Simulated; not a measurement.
# Ba2Ga2H2Sn2, a composed functional: a self-consistent calculation at fixed positions

Program: an electronic-structure code (development build), plane waves with its own PAW datasets. The cell is strained, with displaced atoms. It was generated, and needn't be a real material.

## Input

Lengths are in Å, energies in eV and positions fractional. Keys for the starting density, mixing and convergence are left out.

```yaml
crystal:
  lattice:
    - [7.167044, 3.965557, 0.00011]
    - [-2.28179, 3.779839, 0.03545]
    - [-0.020534, 0.035714, 5.254507]
  atoms:
    - { symbol: Ba, position: [0.999321, 0.002748, 0.021796] }
    - { symbol: Ba, position: [0.503135, 0.496907, 0.990833] }
    - { symbol: Ga, position: [0.334147, 0.994474, 0.545641] }
    - { symbol: Ga, position: [0.839057, 0.48734, 0.575582] }
    - { symbol: H, position: [0.330382, 0.023938, 0.858287] }
    - { symbol: H, position: [0.824254, 0.512094, 0.868684] }
    - { symbol: Sn, position: [0.158993, 0.508447, 0.443934] }
    - { symbol: Sn, position: [0.661144, 0.033074, 0.473638] }
kpoints:
  mp_grid: { grid: [3, 4, 4], shift: [0.0, 0.0, 0.5] }
magnetization:
  spin_polarized: false
scf:
  occupations: { method: methfessel_paxton, width: 0.0967 }
  lower_state_search: "off"
hamiltonian:
  pseudopotentials: { kind: paw }
  xc: { exchange: { rpw86: 0.39, b88: 0.61 }, correlation: pbe }
basis:
  ecutwfc: 420
```

## Result

- Free energy: -31719.9093 eV per cell, -3964.9887 eV per atom (its zero depends on the PAW datasets)
- Energy extrapolated to zero smearing: -31719.9096 eV per cell
- Valence electrons: 76
- k-points at the start of the run: 24
- Spin: not polarised

Electrons near each atom are the smooth valence density's integral over a sphere (radii in Å: Ba 1.40, Ga 1.40, H 0.66, Sn 1.40). The spheres may overlap, only waves up to 11 Å⁻¹ are summed, and the values aren't ionic charges.

| Atom | Electrons |
|---|---|
| Ba 1 | 7.37 |
| Ba 2 | 7.36 |
| Ga 3 | 12.17 |
| Ga 4 | 12.28 |
| H 5 | 0.69 |
| H 6 | 0.72 |
| Sn 7 | 12.40 |
| Sn 8 | 12.41 |

Long-wave Fourier components of the smooth valence density, as its integral over the cell times exp(-iG·r), in electrons:

| h k l | d, Å | Re | Im |
|---|---|---|---|
| 1 0 0 | 8.185 | 0.43 | 0.13 |
| 0 0 1 | 5.254 | -28.5 | 3.32 |
| 1 0 1 | 4.423 | -2.87 | -0.70 |
| 1 0 -1 | 4.420 | 3.36 | 1.64 |
| 0 1 0 | 4.412 | -0.18 | -2.39 |
| 2 0 0 | 4.093 | -8.90 | 1.18 |
| 1 -1 0 | 3.946 | -15.0 | -3.26 |
| 1 1 0 | 3.824 | -9.03 | -1.60 |
| 0 1 1 | 3.405 | -0.87 | 0.76 |
| 0 1 -1 | 3.352 | -1.17 | 2.33 |
| 2 0 1 | 3.229 | 11.1 | -1.88 |
| 2 0 -1 | 3.228 | 33.6 | 2.60 |
| 1 -1 -1 | 3.177 | 17.2 | 2.61 |
| 1 -1 1 | 3.134 | 37.2 | -1.17 |

This state isn't known to be the ground state.
